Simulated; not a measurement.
# Se4Rb4Zn2, revPBE: a self-consistent calculation at fixed positions

Program: an electronic-structure code (development build), plane waves with its own PAW datasets. The cell is a known structure type with other elements put in, then strained and with its atoms displaced. It was generated, and needn't be a real material.

## Input

Lengths are in Å, energies in eV and positions fractional. Keys for the starting density, mixing and convergence are left out.

```yaml
crystal:
  lattice:
    - [0.066463, -0.192726, 6.102314]
    - [7.212194, 0.156, 0.075163]
    - [3.716835, 7.25929, -3.214721]
  atoms:
    - { symbol: Se, position: [0.916778, 0.286506, 0.783222] }
    - { symbol: Se, position: [0.090808, 0.719289, 0.217675] }
    - { symbol: Se, position: [0.585468, 0.08832, 0.200063] }
    - { symbol: Se, position: [0.402246, 0.941694, 0.772354] }
    - { symbol: Rb, position: [0.185566, 0.14377, 0.336468] }
    - { symbol: Rb, position: [0.846529, 0.810588, 0.71112] }
    - { symbol: Rb, position: [0.32473, 0.517421, 0.695036] }
    - { symbol: Rb, position: [0.655453, 0.503872, 0.32224] }
    - { symbol: Zn, position: [0.253835, 0.985393, 0.011274] }
    - { symbol: Zn, position: [0.770606, 0.01466, 0.023911] }
kpoints:
  mp_grid: { grid: [4, 3, 3], shift: [0.5, 0.5, 0.5] }
magnetization:
  spin_polarized: false
scf:
  occupations: { method: fermi_dirac, width: 0.0218 }
  lower_state_search: "off"
hamiltonian:
  pseudopotentials: { kind: paw }
  xc: revpbe
basis:
  ecutwfc: 420
```

## Result

- Free energy: -41636.9929 eV per cell, -4163.6993 eV per atom (its zero depends on the PAW datasets)
- Energy extrapolated to zero smearing: -41636.9929 eV per cell
- Valence electrons: 124
- k-points at the start of the run: 18
- Spin: not polarised

Electrons near each atom are the smooth valence density's integral over a sphere (radii in Å: Se 1.40, Rb 1.40, Zn 1.40). The spheres may overlap, only waves up to 11 Å⁻¹ are summed, and the values aren't ionic charges.

| Atom | Electrons |
|---|---|
| Se 1 | 15.11 |
| Se 2 | 15.14 |
| Se 3 | 15.11 |
| Se 4 | 15.04 |
| Rb 5 | 7.50 |
| Rb 6 | 7.49 |
| Rb 7 | 7.49 |
| Rb 8 | 7.48 |
| Zn 9 | 11.31 |
| Zn 10 | 11.32 |

Long-wave Fourier components of the smooth valence density, as its integral over the cell times exp(-iG·r), in electrons:

| h k l | d, Å | Re | Im |
|---|---|---|---|
| 0 0 1 | 7.070 | 23.3 | -0.57 |
| 0 1 1 | 6.535 | 32.2 | -3.40 |
| 0 1 0 | 6.312 | 34.4 | -0.37 |
| 1 0 -1 | 5.723 | -0.37 | 0.07 |
| 1 0 0 | 5.476 | 1.21 | -2.71 |
| 1 1 0 | 4.707 | -1.64 | -0.19 |
| 1 -1 -1 | 4.601 | 7.94 | 1.39 |
| 0 1 2 | 4.024 | 18.5 | -8.45 |
| 1 -1 -2 | 3.992 | 24.7 | -4.15 |
| 1 1 -1 | 3.952 | -27.1 | 6.76 |
| 1 1 1 | 3.885 | 29.7 | 0.09 |
| 0 1 -1 | 3.869 | 20.0 | 1.45 |
| 1 0 -2 | 3.843 | -1.92 | -1.81 |
| 1 -1 0 | 3.733 | -27.1 | -5.00 |

This state isn't known to be the ground state.
